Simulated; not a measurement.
# YNNi2Se2Tl, r2SCAN: a self-consistent calculation at fixed positions

Program: an electronic-structure code (development build), plane waves with its own PAW datasets. The cell is a stack of two films. It was generated, and needn't be a real material.

## Input

Lengths are in Å, energies in eV and positions fractional. Keys for the starting density, mixing and convergence are left out.

```yaml
crystal:
  lattice:
    - [4.418305, 0.003181, -0.002275]
    - [-0.002662, -3.692312, -0.005685]
    - [-0.004598, 0.01373, 8.933049]
  atoms:
    - { symbol: "Y", position: [0.4225, 0.011673, 0.102556] }
    - { symbol: "N", position: [0.919917, 0.02666, 0.10317] }
    - { symbol: Ni, position: [0.924343, 0.40132, 0.496506] }
    - { symbol: Ni, position: [0.419124, 0.909182, 0.49953] }
    - { symbol: Se, position: [0.924525, 0.912938, 0.339672] }
    - { symbol: Se, position: [0.419299, 0.400737, 0.650767] }
    - { symbol: Tl, position: [0.921656, 0.902851, 0.850595] }
kpoints:
  mp_grid: { grid: [4, 5, 2], shift: [0.5, 0.0, 0.5] }
magnetization:
  spin_polarized: false
scf:
  occupations: { method: fermi_dirac }
  lower_state_search: "off"
hamiltonian:
  pseudopotentials: { kind: paw }
  xc: r2scan
total_charge: 2
basis:
  ecutwfc: 500
```

## Result

- Free energy: -38369.7292 eV per cell, -5481.3899 eV per atom (its zero depends on the PAW datasets)
- Energy extrapolated to zero smearing: -38369.6300 eV per cell
- Valence electrons: 95
- k-points at the start of the run: 20
- Spin: not polarised

Electrons near each atom are the smooth valence density's integral over a sphere (radii in Å: Y 1.40, N 1.02, Ni 1.38, Se 1.40, Tl 1.40). The spheres may overlap, only waves up to 11 Å⁻¹ are summed, and the values aren't ionic charges.

| Atom | Electrons |
|---|---|
| Y 1 | 8.80 |
| N 2 | 4.74 |
| Ni 3 | 17.40 |
| Ni 4 | 17.46 |
| Se 5 | 15.02 |
| Se 6 | 14.96 |
| Tl 7 | 11.13 |

Long-wave Fourier components of the smooth valence density, as its integral over the cell times exp(-iG·r), in electrons:

| h k l | d, Å | Re | Im |
|---|---|---|---|
| 0 0 1 | 8.933 | -32.9 | -0.09 |
| 0 0 2 | 4.466 | 21.7 | -2.10 |
| 1 0 0 | 4.418 | 6.24 | 2.38 |
| 1 0 -1 | 3.962 | -2.84 | 13.6 |
| 1 0 1 | 3.959 | 9.05 | -8.51 |
| 0 1 0 | 3.692 | 18.1 | 2.23 |
| 0 1 -1 | 3.416 | 5.18 | 19.7 |
| 0 1 1 | 3.409 | 17.6 | -13.4 |
| 1 0 -2 | 3.143 | 10.7 | -28.4 |
| 1 0 2 | 3.139 | -17.2 | 24.2 |
| 0 0 3 | 2.978 | -15.6 | -5.25 |
| 0 1 -2 | 2.850 | 14.8 | -15.1 |
| 0 1 2 | 2.841 | -14.8 | 10.4 |
| 1 -1 0 | 2.835 | -0.75 | -0.64 |

This state isn't known to be the ground state.
